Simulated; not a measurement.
# Cu2Sn8Hf4, PBE: a self-consistent calculation at fixed positions

Program: an electronic-structure code (development build), plane waves with its own PAW datasets. The cell is a slab in vacuum. It was generated, and needn't be a real material.

## Input

Lengths are in Å, energies in eV and positions fractional. Keys for the starting density, mixing and convergence are left out.

```yaml
crystal:
  lattice:
    - [5.771007, 0.0, 0.0]
    - [1.216598, -17.098692, 0.0]
    - [0.0, 0.0, 13.455219]
  atoms:
    - { symbol: Cu, position: [0.3507, 0.487605, 0.169232] }
    - { symbol: Cu, position: [0.842533, 0.484232, 0.163154] }
    - { symbol: Sn, position: [0.732948, 0.046912, 0.020754] }
    - { symbol: Sn, position: [0.00298, 0.937131, 0.117414] }
    - { symbol: Sn, position: [0.57036, 0.589238, 0.078233] }
    - { symbol: Sn, position: [0.117625, 0.40648, 0.056951] }
    - { symbol: Sn, position: [0.409157, 0.221994, 0.141936] }
    - { symbol: Sn, position: [0.77311, 0.755483, 0.200632] }
    - { symbol: Sn, position: [0.289384, 0.749146, 0.183996] }
    - { symbol: Sn, position: [0.921304, 0.219859, 0.137025] }
    - { symbol: Hf, position: [0.619048, 0.34192, 0.040432] }
    - { symbol: Hf, position: [0.043891, 0.651613, 0.07292] }
    - { symbol: Hf, position: [0.509761, 0.883299, 0.097237] }
    - { symbol: Hf, position: [0.209673, 0.10338, 0.013624] }
kpoints:
  mp_grid: { grid: [3, 1, 1], shift: [0.0, 0.0, 0.0] }
magnetization:
  spin_polarized: false
scf:
  occupations: { method: fermi_dirac }
  lower_state_search: "off"
hamiltonian:
  pseudopotentials: { kind: paw }
  xc: pbe
basis:
  ecutwfc: 420
```

## Result

- Free energy: -124315.5526 eV per cell, -8879.6823 eV per atom (its zero depends on the PAW datasets)
- Energy extrapolated to zero smearing: -124315.3121 eV per cell
- Valence electrons: 254
- k-points at the start of the run: 2
- Spin: not polarised

Electrons near each atom are the smooth valence density's integral over a sphere (radii in Å: Cu 1.40, Sn 1.40, Hf 1.40). The spheres may overlap, only waves up to 11 Å⁻¹ are summed, and the values aren't ionic charges.

| Atom | Electrons |
|---|---|
| Cu 1 | 18.31 |
| Cu 2 | 18.33 |
| Sn 3 | 12.25 |
| Sn 4 | 12.24 |
| Sn 5 | 12.27 |
| Sn 6 | 12.29 |
| Sn 7 | 12.30 |
| Sn 8 | 12.29 |
| Sn 9 | 12.35 |
| Sn 10 | 12.25 |
| Hf 11 | 23.73 |
| Hf 12 | 23.78 |
| Hf 13 | 23.71 |
| Hf 14 | 23.71 |

Long-wave Fourier components of the smooth valence density, as its integral over the cell times exp(-iG·r), in electrons:

| h k l | d, Å | Re | Im |
|---|---|---|---|
| 0 1 0 | 17.099 | -18.8 | -0.84 |
| 0 0 1 | 13.455 | 187 | -135 |
| 0 1 1 | 10.574 | 12.4 | 11.6 |
| 0 1 -1 | 10.574 | -22.7 | -37.7 |
| 0 2 0 | 8.549 | 7.79 | 0.29 |
| 0 2 1 | 7.216 | 22.5 | -1.19 |
| 0 2 -1 | 7.216 | 2.08 | -7.40 |
| 0 0 2 | 6.728 | 54.9 | -162 |
| 0 1 2 | 6.261 | 32.5 | -6.03 |
| 0 1 -2 | 6.261 | 8.01 | -55.4 |
| 1 0 0 | 5.756 | -4.64 | -2.70 |
| 0 3 0 | 5.700 | -9.09 | -10.6 |
| 1 1 0 | 5.577 | -3.88 | -2.25 |
| 1 -1 0 | 5.342 | -2.88 | -13.6 |

This state isn't known to be the ground state.
